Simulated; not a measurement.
# Ge2ThRu2, PBE: a self-consistent calculation at fixed positions

Program: an electronic-structure code (development build), plane waves with its own PAW datasets. The cell is a known structure type with other elements put in, at an estimated volume. It was generated, and needn't be a real material.

## Input

Lengths are in Å, energies in eV and positions fractional. Keys for the starting density, mixing and convergence are left out.

```yaml
crystal:
  lattice:
    - [0.0, 4.254846, 0.0]
    - [4.254846, 0.0, 0.0]
    - [2.127423, 2.127423, -4.963987]
  atoms:
    - { symbol: Ge, position: [0.375, 0.375, 0.25] }
    - { symbol: Ge, position: [0.625, 0.625, 0.75] }
    - { symbol: Th, position: [0.0, 0.0, 0.0] }
    - { symbol: Ru, position: [0.75, 0.25, 0.5], spin: 2, spin_axis: [-0.43858, 0.79718, -0.41491] }
    - { symbol: Ru, position: [0.25, 0.75, 0.5], spin: 2, spin_axis: [-0.54083, -0.69317, 0.47647] }
kpoints:
  mp_grid: { grid: [5, 5, 4], shift: [0.0, 0.0, 0.0] }
magnetization:
  noncollinear: true
  spin_orbit: false
scf:
  occupations: { method: fermi_dirac }
hamiltonian:
  pseudopotentials: { kind: paw }
  xc: pbe
basis:
  ecutwfc: 420
```

## Result

- Free energy: -33584.3660 eV per cell, -6716.8732 eV per atom (its zero depends on the PAW datasets)
- Energy extrapolated to zero smearing: -33584.3217 eV per cell
- Valence electrons: 72
- k-points at the start of the run: 33
- Spin: spinor wavefunctions, with every site's spin moment under 0.01 μB

Electrons near each atom are the smooth valence density's integral over a sphere (radii in Å: Ge 1.40, Th 1.40, Ru 1.40). The spheres may overlap, only waves up to 11 Å⁻¹ are summed, and the values aren't ionic charges.

| Atom | Electrons |
|---|---|
| Ge 1 | 13.54 |
| Ge 2 | 13.54 |
| Th 3 | 8.49 |
| Ru 4 | 15.40 |
| Ru 5 | 15.40 |

Long-wave Fourier components of the smooth valence density, as its integral over the cell times exp(-iG·r), in electrons:

| h k l | d, Å | Re | Im |
|---|---|---|---|
| 0 0 1 | 4.964 | -18.8 | 0.00 |
| 0 1 0 | 3.911 | -9.68 | 0.00 |
| 0 1 1 | 3.911 | -9.67 | 0.00 |
| 1 0 0 | 3.911 | -9.68 | 0.00 |
| 1 0 1 | 3.911 | -9.67 | 0.00 |
| 1 1 1 | 3.009 | 3.74 | 0.00 |
| 1 -1 0 | 3.009 | 3.74 | 0.00 |
| 0 1 2 | 2.612 | 15.3 | 0.00 |
| 0 1 -1 | 2.612 | 15.3 | 0.00 |
| 1 0 2 | 2.612 | 15.3 | 0.00 |
| 1 0 -1 | 2.612 | 15.3 | 0.00 |
| 1 1 0 | 2.573 | 19.1 | 0.00 |
| 1 1 2 | 2.573 | 19.1 | 0.00 |
| 1 -1 1 | 2.573 | 19.1 | 0.00 |

This state isn't known to be the ground state.
